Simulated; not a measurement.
# Lu2Tl6, r2SCAN: a self-consistent calculation at fixed positions

Program: an electronic-structure code (development build), plane waves with its own PAW datasets. The cell is a slab in vacuum. It was generated, and needn't be a real material.

## Input

Lengths are in Å, energies in eV and positions fractional. Keys for the starting density, mixing and convergence are left out.

```yaml
crystal:
  lattice:
    - [4.746864, 0.0, 0.0]
    - [0.050737, 4.48065, 0.0]
    - [0.0, 0.0, 23.93935044]
  atoms:
    - { symbol: Lu, position: [0.969657, 0.030301, 0.46360257] }
    - { symbol: Lu, position: [0.847151, 0.060537, 0.63679464] }
    - { symbol: Tl, position: [0.470137, 0.016613, 0.35506394] }
    - { symbol: Tl, position: [0.405336, 0.996997, 0.55518665] }
    - { symbol: Tl, position: [0.48376, 0.503791, 0.44280193] }
    - { symbol: Tl, position: [0.467035, 0.452169, 0.64493606] }
    - { symbol: Tl, position: [0.080358, 0.557851, 0.35577467] }
    - { symbol: Tl, position: [0.0069, 0.471431, 0.53300505] }
kpoints:
  mp_grid: { grid: [4, 4, 1], shift: [0.0, 0.5, 0.0] }
magnetization:
  spin_polarized: false
scf:
  occupations: { method: fermi_dirac, width: 0.0166 }
  lower_state_search: "off"
hamiltonian:
  pseudopotentials: { kind: paw }
  xc: r2scan
efield:
  axis: 3
  dipole_correction: true
basis:
  ecutwfc: 500
```

## Result

- Free energy: -98235.6655 eV per cell, -12279.4582 eV per atom (its zero depends on the PAW datasets)
- Energy extrapolated to zero smearing: -98235.6629 eV per cell
- Valence electrons: 128
- k-points at the start of the run: 8
- Spin: not polarised

Electrons near each atom are the smooth valence density's integral over a sphere (radii in Å: Lu 1.40, Tl 1.40). The spheres may overlap, only waves up to 11 Å⁻¹ are summed, and the values aren't ionic charges.

| Atom | Electrons |
|---|---|
| Lu 1 | 22.93 |
| Lu 2 | 22.89 |
| Tl 3 | 11.34 |
| Tl 4 | 11.50 |
| Tl 5 | 11.45 |
| Tl 6 | 11.48 |
| Tl 7 | 11.35 |
| Tl 8 | 11.56 |

Long-wave Fourier components of the smooth valence density, as its integral over the cell times exp(-iG·r), in electrons:

| h k l | d, Å | Re | Im |
|---|---|---|---|
| 0 0 1 | 23.939 | -101 | 5.53 |
| 0 0 2 | 11.970 | 39.3 | -6.01 |
| 0 0 3 | 7.980 | 12.8 | -0.42 |
| 0 0 4 | 5.985 | -25.6 | 11.1 |
| 0 0 5 | 4.788 | 3.51 | -20.0 |
| 1 0 0 | 4.747 | 13.6 | 5.53 |
| 1 0 1 | 4.656 | -27.9 | -3.03 |
| 1 0 -1 | 4.656 | -0.12 | -3.51 |
| 0 1 0 | 4.481 | 21.2 | -13.3 |
| 1 0 2 | 4.412 | 30.7 | -1.68 |
| 1 0 -2 | 4.412 | -1.61 | -2.46 |
| 0 1 1 | 4.404 | -8.28 | 16.9 |
| 0 1 -1 | 4.404 | -26.9 | 3.59 |
| 0 1 2 | 4.196 | -2.35 | -12.3 |

This state isn't known to be the ground state.
